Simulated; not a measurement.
# Ag4Hg2S4, PBEsol: a self-consistent calculation at fixed positions

Program: an electronic-structure code (development build), plane waves with its own PAW datasets. The cell is a slab in vacuum. It was generated, and needn't be a real material.

## Input

Lengths are in Å, energies in eV and positions fractional. Keys for the starting density, mixing and convergence are left out.

```yaml
crystal:
  lattice:
    - [6.750486, 0.0, 0.0]
    - [-1.224394, 3.965006, 0.0]
    - [0.0, 0.0, 21.54599749]
  atoms:
    - { symbol: Ag, position: [0.407299, 0.635954, 0.53520397] }
    - { symbol: Ag, position: [0.103498, 0.414456, 0.33829881] }
    - { symbol: Ag, position: [0.593354, 0.359181, 0.41575005] }
    - { symbol: Ag, position: [0.910798, 0.641049, 0.6191814] }
    - { symbol: Hg, position: [0.986826, 0.994847, 0.47456025] }
    - { symbol: Hg, position: [0.493797, 0.98589, 0.66818584] }
    - { symbol: S, position: [0.241689, 0.1813, 0.62271021] }
    - { symbol: S, position: [0.253064, 0.797108, 0.42568545] }
    - { symbol: S, position: [0.771397, 0.823962, 0.33181416] }
    - { symbol: S, position: [0.72493, 0.213289, 0.53222808] }
kpoints:
  mp_grid: { grid: [3, 5, 1], shift: [0.5, 0.0, 0.0] }
magnetization:
  spin_polarized: false
scf:
  occupations: { method: fermi_dirac }
hamiltonian:
  pseudopotentials: { kind: paw }
  xc: pbesol
basis:
  ecutwfc: 420
```

## Result

- Free energy: -60960.4780 eV per cell, -6096.0478 eV per atom (its zero depends on the PAW datasets)
- Energy extrapolated to zero smearing: -60960.3731 eV per cell
- Valence electrons: 140
- k-points at the start of the run: 8
- Spin: not polarised

Electrons near each atom are the smooth valence density's integral over a sphere (radii in Å: Ag 1.40, Hg 1.40, S 1.32). The spheres may overlap, only waves up to 11 Å⁻¹ are summed, and the values aren't ionic charges.

| Atom | Electrons |
|---|---|
| Ag 1 | 17.86 |
| Ag 2 | 17.83 |
| Ag 3 | 17.82 |
| Ag 4 | 17.82 |
| Hg 5 | 18.51 |
| Hg 6 | 18.54 |
| S 7 | 5.22 |
| S 8 | 5.20 |
| S 9 | 4.95 |
| S 10 | 5.13 |

Long-wave Fourier components of the smooth valence density, as its integral over the cell times exp(-iG·r), in electrons:

| h k l | d, Å | Re | Im |
|---|---|---|---|
| 0 0 1 | 21.546 | -106 | 2.97 |
| 0 0 2 | 10.773 | 32.8 | -2.63 |
| 0 0 3 | 7.182 | 20.5 | -1.75 |
| 1 0 0 | 6.450 | -0.46 | -0.43 |
| 1 0 1 | 6.179 | -2.51 | -16.8 |
| 1 0 -1 | 6.179 | 2.69 | 15.7 |
| 1 0 2 | 5.534 | 1.49 | 14.1 |
| 1 0 -2 | 5.534 | -1.90 | -10.3 |
| 0 0 4 | 5.386 | -23.8 | 7.61 |
| 1 0 3 | 4.799 | 5.49 | 6.72 |
| 1 0 -3 | 4.799 | -1.63 | -7.66 |
| 0 0 5 | 4.309 | -3.98 | -11.0 |
| 1 0 4 | 4.134 | -13.0 | -21.8 |
| 1 0 -4 | 4.134 | 7.29 | 12.1 |

This state isn't known to be the ground state.
